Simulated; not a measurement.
# Au2TmIn, r2SCAN: a self-consistent calculation at fixed positions

Program: an electronic-structure code (development build), plane waves with its own PAW datasets. The cell matches entry 1510433 of the Crystallography Open Database, at 1.008 times its volume per atom.

## Input

Lengths are in Å, energies in eV and positions fractional. Keys for the starting density, mixing and convergence are left out.

```yaml
crystal:
  lattice:
    - [0.0, 3.437005, 3.437005]
    - [3.437005, 0.0, 3.437005]
    - [3.437005, 3.437005, 0.0]
  atoms:
    - { symbol: Au, position: [0.25, 0.25, 0.25] }
    - { symbol: Au, position: [0.75, 0.75, 0.75] }
    - { symbol: Tm, position: [0.5, 0.5, 0.5] }
    - { symbol: In, position: [0.0, 0.0, 0.0] }
kpoints:
  mp_grid: { grid: [5, 5, 5], shift: [0.0, 0.0, 0.0] }
magnetization:
  spin_polarized: false
scf:
  occupations: { method: fermi_dirac }
  lower_state_search: standard
hamiltonian:
  pseudopotentials: { kind: paw }
  xc: r2scan
basis:
  ecutwfc: 500
```

## Result

- Free energy: -44863.6865 eV per cell, -11215.9216 eV per atom (its zero depends on the PAW datasets)
- Energy extrapolated to zero smearing: -44863.5187 eV per cell
- Valence electrons: 74
- k-points at the start of the run: 63 (the crystal's symmetry wasn't imposed)
- Spin: not polarised

Electrons near each atom are the smooth valence density's integral over a sphere (radii in Å: Au 1.40, Tm 1.40, In 1.40). The spheres may overlap, only waves up to 11 Å⁻¹ are summed, and the values aren't ionic charges.

| Atom | Electrons |
|---|---|
| Au 1 | 17.93 |
| Au 2 | 17.93 |
| Tm 3 | 20.94 |
| In 4 | 11.48 |

Long-wave Fourier components of the smooth valence density, as its integral over the cell times exp(-iG·r), in electrons:

| h k l | d, Å | Re | Im |
|---|---|---|---|
| 0 0 1 | 3.969 | -8.79 | 0.00 |
| 0 1 0 | 3.969 | -8.80 | 0.00 |
| 1 0 0 | 3.969 | -8.79 | 0.00 |
| 1 1 1 | 3.969 | -8.79 | 0.00 |
| 0 1 1 | 3.437 | -0.81 | 0.00 |
| 1 0 1 | 3.437 | -0.81 | 0.00 |
| 1 1 0 | 3.437 | -0.81 | 0.00 |
| 0 1 -1 | 2.430 | 38.6 | 0.00 |
| 1 0 -1 | 2.430 | 38.6 | 0.00 |
| 1 1 2 | 2.430 | 38.6 | 0.00 |
| 1 2 1 | 2.430 | 38.6 | 0.00 |
| 1 -1 0 | 2.430 | 38.6 | 0.00 |
| 2 1 1 | 2.430 | 38.6 | 0.00 |
| 0 1 2 | 2.073 | -7.07 | 0.00 |

This state isn't known to be the ground state.
